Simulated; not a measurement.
# Ce2Bi2Ge2, a composed functional: a self-consistent calculation at fixed positions

Program: an electronic-structure code (development build), plane waves with its own PAW datasets. The cell is a known structure type with other elements put in, then strained and with its atoms displaced. It was generated, and needn't be a real material.

## Input

Lengths are in Å, energies in eV and positions fractional. Keys for the starting density, mixing and convergence are left out.

```yaml
crystal:
  lattice:
    - [2.359971, 4.10712, -0.093367]
    - [-2.272349, 4.056531, 0.004794]
    - [-0.166565, -0.086773, 7.978421]
  atoms:
    - { symbol: Ce, position: [0.056366, 0.995358, 0.246138] }
    - { symbol: Ce, position: [0.033428, 0.007871, 0.743942] }
    - { symbol: Bi, position: [0.332957, 0.326503, 0.001441] }
    - { symbol: Bi, position: [0.699266, 0.667369, 0.50709] }
    - { symbol: Ge, position: [0.35132, 0.273997, 0.484026] }
    - { symbol: Ge, position: [0.669088, 0.661582, 0.942029] }
kpoints:
  mp_grid: { grid: [5, 5, 3], shift: [0.5, 0.5, 0.5] }
magnetization:
  spin_polarized: false
scf:
  occupations: { method: fermi_dirac }
  lower_state_search: standard
hamiltonian:
  pseudopotentials: { kind: paw }
  xc: { exchange: r2scan, correlation: pbesol }
basis:
  ecutwfc: 500
```

## Result

- Free energy: -46669.0180 eV per cell, -7778.1697 eV per atom (its zero depends on the PAW datasets)
- Energy extrapolated to zero smearing: -46668.8310 eV per cell
- Valence electrons: 82
- k-points at the start of the run: 38
- Spin: not polarised

Electrons near each atom are the smooth valence density's integral over a sphere (radii in Å: Ce 1.40, Bi 1.40, Ge 1.40). The spheres may overlap, only waves up to 11 Å⁻¹ are summed, and the values aren't ionic charges.

| Atom | Electrons |
|---|---|
| Ce 1 | 9.32 |
| Ce 2 | 9.39 |
| Bi 3 | 13.09 |
| Bi 4 | 13.15 |
| Ge 5 | 13.20 |
| Ge 6 | 13.08 |

Long-wave Fourier components of the smooth valence density, as its integral over the cell times exp(-iG·r), in electrons:

| h k l | d, Å | Re | Im |
|---|---|---|---|
| 0 0 1 | 7.972 | -0.93 | 3.86 |
| 1 1 0 | 4.080 | -12.9 | -4.87 |
| 1 0 0 | 4.063 | -7.53 | -2.23 |
| 0 1 0 | 3.990 | -4.02 | -1.94 |
| 0 0 2 | 3.986 | 26.3 | 7.75 |
| 1 0 -1 | 3.691 | 5.18 | 1.08 |
| 1 1 -1 | 3.664 | -0.25 | -0.08 |
| 0 1 1 | 3.606 | -7.70 | 0.52 |
| 1 1 1 | 3.602 | 7.89 | -2.49 |
| 1 0 1 | 3.553 | -5.78 | -0.80 |
| 0 1 -1 | 3.532 | 0.80 | 4.60 |
| 1 0 -2 | 2.915 | -19.8 | 6.16 |
| 1 1 -2 | 2.882 | -30.8 | 7.94 |
| 0 1 2 | 2.857 | -23.5 | -6.90 |

This state isn't known to be the ground state.
